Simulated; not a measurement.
# Y8Ge8Ti8, PBE: a self-consistent calculation at fixed positions

Program: an electronic-structure code (development build), plane waves with its own PAW datasets. The cell is strained, with displaced atoms. It was generated, and needn't be a real material.

## Input

Lengths are in Å, energies in eV and positions fractional. Keys for the starting density, mixing and convergence are left out.

```yaml
crystal:
  lattice:
    - [8.248041, -0.012358, 0.027841]
    - [-0.012358, 8.227, 0.029584]
    - [4.150252, 0.021695, 7.720028]
  atoms:
    - { symbol: "Y", position: [0.286275, 0.123518, 0.669064] }
    - { symbol: "Y", position: [0.292129, 0.624035, 0.664487] }
    - { symbol: "Y", position: [0.797304, 0.121191, 0.656188] }
    - { symbol: "Y", position: [0.798926, 0.61901, 0.656421] }
    - { symbol: "Y", position: [0.205448, 0.3786, 0.338392] }
    - { symbol: "Y", position: [0.207438, 0.864219, 0.338511] }
    - { symbol: "Y", position: [0.703421, 0.370734, 0.34661] }
    - { symbol: "Y", position: [0.698768, 0.866448, 0.355295] }
    - { symbol: Ge, position: [0.514012, 0.128203, 0.246469] }
    - { symbol: Ge, position: [0.496848, 0.636056, 0.259946] }
    - { symbol: Ge, position: [0.996334, 0.120145, 0.260466] }
    - { symbol: Ge, position: [0.003136, 0.619937, 0.255031] }
    - { symbol: Ge, position: [0.002613, 0.375893, 0.753217] }
    - { symbol: Ge, position: [0.000952, 0.871562, 0.735703] }
    - { symbol: Ge, position: [0.488565, 0.381618, 0.750098] }
    - { symbol: Ge, position: [0.505649, 0.874946, 0.74031] }
    - { symbol: Ti, position: [0.363082, 0.129566, 0.998198] }
    - { symbol: Ti, position: [0.380874, 0.618965, 0.995061] }
    - { symbol: Ti, position: [0.859285, 0.133237, 0.01491] }
    - { symbol: Ti, position: [0.887964, 0.618986, 0.989324] }
    - { symbol: Ti, position: [0.120515, 0.375828, 0.998464] }
    - { symbol: Ti, position: [0.117969, 0.881527, 0.990819] }
    - { symbol: Ti, position: [0.632017, 0.375731, 0.997071] }
    - { symbol: Ti, position: [0.629115, 0.875116, 0.998262] }
kpoints:
  mp_grid: { grid: [3, 3, 3], shift: [0.0, 0.0, 0.0] }
magnetization:
  spin_polarized: false
scf:
  occupations: { method: fermi_dirac }
  lower_state_search: "off"
hamiltonian:
  pseudopotentials: { kind: paw }
  xc: pbe
basis:
  ecutwfc: 420
```

## Result

- Free energy: -85163.0870 eV per cell, -3548.4620 eV per atom (its zero depends on the PAW datasets)
- Energy extrapolated to zero smearing: -85162.6845 eV per cell
- Valence electrons: 296
- k-points at the start of the run: 14
- Spin: not polarised

Electrons near each atom are the smooth valence density's integral over a sphere (radii in Å: Y 1.40, Ge 1.40, Ti 1.40). The spheres may overlap, only waves up to 11 Å⁻¹ are summed, and the values aren't ionic charges.

| Atom | Electrons |
|---|---|
| Y 1 | 8.89 |
| Y 2 | 8.91 |
| Y 3 | 8.86 |
| Y 4 | 8.88 |
| Y 5 | 8.87 |
| Y 6 | 8.87 |
| Y 7 | 8.87 |
| Y 8 | 8.86 |
| Ge 9 | 13.12 |
| Ge 10 | 13.09 |
| Ge 11 | 13.09 |
| Ge 12 | 13.12 |
| Ge 13 | 13.17 |
| Ge 14 | 13.10 |
| Ge 15 | 13.14 |
| Ge 16 | 13.11 |
| Ti 17 | 10.73 |
| Ti 18 | 10.77 |
| Ti 19 | 10.85 |
| Ti 20 | 10.80 |
| Ti 21 | 10.84 |
| Ti 22 | 10.74 |
| Ti 23 | 10.78 |
| Ti 24 | 10.74 |

Long-wave Fourier components of the smooth valence density, as its integral over the cell times exp(-iG·r), in electrons:

| h k l | d, Å | Re | Im |
|---|---|---|---|
| 0 1 0 | 8.227 | -2.07 | 0.32 |
| 0 0 1 | 7.706 | 42.6 | 2.06 |
| 1 0 1 | 7.293 | 2.71 | -0.25 |
| 1 0 0 | 7.252 | 1.73 | 0.59 |
| 0 1 1 | 5.644 | -2.97 | -5.43 |
| 0 1 -1 | 5.604 | -0.48 | -2.90 |
| 1 1 1 | 5.459 | -1.07 | -2.49 |
| 1 -1 0 | 5.456 | -1.91 | 3.51 |
| 1 -1 1 | 5.455 | 1.05 | 2.53 |
| 1 1 0 | 5.424 | 0.31 | 1.63 |
| 1 0 2 | 4.374 | 2.18 | 3.75 |
| 1 0 -1 | 4.347 | -2.10 | -1.41 |
| 2 0 1 | 4.124 | -4.47 | -0.09 |
| 0 2 0 | 4.113 | 0.13 | 0.07 |

This state isn't known to be the ground state.
